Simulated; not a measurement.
# S2GdY, PBE: a self-consistent calculation at fixed positions

Program: an electronic-structure code (development build), plane waves with its own PAW datasets. The cell is a known structure type with other elements put in, then strained and with its atoms displaced. It was generated, and needn't be a real material.

## Input

Lengths are in Å, energies in eV and positions fractional. Keys for the starting density, mixing and convergence are left out.

```yaml
crystal:
  lattice:
    - [1.822048, 3.495965, 0.035339]
    - [-1.903913, 3.54323, -0.092701]
    - [0.256868, -2.405779, 6.899192]
  atoms:
    - { symbol: S, position: [0.238352, 0.208588, 0.710501] }
    - { symbol: S, position: [0.759908, 0.730403, 0.297715] }
    - { symbol: Gd, position: [0.550398, 0.472113, 0.515548] }
    - { symbol: "Y", position: [0.940992, 0.057436, 0.996216] }
kpoints:
  mp_grid: { grid: [6, 6, 3], shift: [0.5, 0.5, 0.5] }
magnetization:
  spin_polarized: false
scf:
  occupations: { method: fermi_dirac }
  lower_state_search: "off"
hamiltonian:
  pseudopotentials: { kind: paw }
  xc: pbe
basis:
  ecutwfc: 420
```

## Result

- Free energy: -14985.3571 eV per cell, -3746.3393 eV per atom (its zero depends on the PAW datasets)
- Energy extrapolated to zero smearing: -14984.9710 eV per cell
- Valence electrons: 41
- k-points at the start of the run: 54
- Spin: not polarised

Electrons near each atom are the smooth valence density's integral over a sphere (radii in Å: S 1.32, Gd 1.40, Y 1.40). The spheres may overlap, only waves up to 11 Å⁻¹ are summed, and the values aren't ionic charges.

| Atom | Electrons |
|---|---|
| S 1 | 5.53 |
| S 2 | 5.44 |
| Gd 3 | 16.13 |
| Y 4 | 8.80 |

Long-wave Fourier components of the smooth valence density, as its integral over the cell times exp(-iG·r), in electrons:

| h k l | d, Å | Re | Im |
|---|---|---|---|
| 0 0 1 | 6.867 | -9.44 | 1.85 |
| 1 1 -1 | 3.477 | -4.87 | 0.62 |
| 0 0 2 | 3.434 | 12.0 | -1.70 |
| 1 1 0 | 3.314 | 11.1 | -2.82 |
| 0 1 0 | 3.244 | -5.41 | -3.88 |
| 1 0 0 | 3.243 | -5.02 | 5.61 |
| 0 1 -1 | 3.224 | 10.3 | -0.39 |
| 1 0 -1 | 3.060 | 10.1 | -0.69 |
| 1 1 -2 | 2.926 | 20.0 | 1.52 |
| 1 0 1 | 2.819 | 18.0 | -2.26 |
| 0 1 1 | 2.709 | 17.9 | -0.08 |
| 0 1 -2 | 2.675 | -2.76 | -4.81 |
| 1 1 1 | 2.655 | -3.01 | 2.69 |
| 1 0 -2 | 2.493 | -3.21 | 2.51 |

This state isn't known to be the ground state.
